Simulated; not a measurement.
# Mn, PBE: a self-consistent calculation at fixed positions

Program: an electronic-structure code (development build), plane waves with its own PAW datasets. The system is an isolated atom, molecule or cluster in a periodic box.

## Input

Lengths are in Å, energies in eV and positions fractional. Keys for the starting density, mixing and convergence are left out.

```yaml
crystal:
  lattice:
    - [9.229589, 0.0, 0.0]
    - [0.0, 7.225846, 0.0]
    - [0.0, 0.0, 8.811139]
  atoms:
    - { symbol: Mn, position: [0.622585, 0.784744, 0.275626] }
kpoints:
  mp_grid: { grid: [1, 1, 1], shift: [0.0, 0.0, 0.0] }
magnetization:
  spin_polarized: false
scf:
  occupations: { method: fermi_dirac }
  lower_state_search: "off"
hamiltonian:
  pseudopotentials: { kind: paw }
  xc: pbe
basis:
  ecutwfc: 420
```

## Result

- Free energy: -3890.8099 eV per cell, -3890.8099 eV per atom (its zero depends on the PAW datasets)
- Energy extrapolated to zero smearing: -3890.4046 eV per cell
- Valence electrons: 15
- k-points at the start of the run: 1
- Spin: not polarised

Electrons near each atom are the smooth valence density's integral over a sphere (radii in Å: Mn 1.40). The spheres may overlap, only waves up to 11 Å⁻¹ are summed, and the values aren't ionic charges.

| Atom | Electrons |
|---|---|
| Mn 1 | 13.68 |

Long-wave Fourier components of the smooth valence density, as its integral over the cell times exp(-iG·r), in electrons:

| h k l | d, Å | Re | Im |
|---|---|---|---|
| 1 0 0 | 9.230 | -10.2 | 9.91 |
| 0 0 1 | 8.811 | -2.27 | -14.0 |
| 0 1 0 | 7.226 | 2.98 | 13.5 |
| 1 0 1 | 6.373 | 10.8 | 8.07 |
| 1 0 -1 | 6.373 | -7.74 | -11.1 |
| 1 1 0 | 5.690 | -11.0 | -7.25 |
| 1 -1 0 | 5.690 | 6.91 | 11.2 |
| 0 1 1 | 5.587 | 12.2 | -4.86 |
| 0 1 -1 | 5.587 | -13.1 | 0.75 |
| 1 1 1 | 4.780 | -5.16 | 11.5 |
| 1 1 -1 | 4.780 | 8.53 | -9.28 |
| 1 -1 1 | 4.780 | 9.54 | -8.25 |
| 1 -1 -1 | 4.780 | -11.7 | 4.80 |
| 2 0 0 | 4.615 | 0.38 | -12.5 |

This state isn't known to be the ground state.
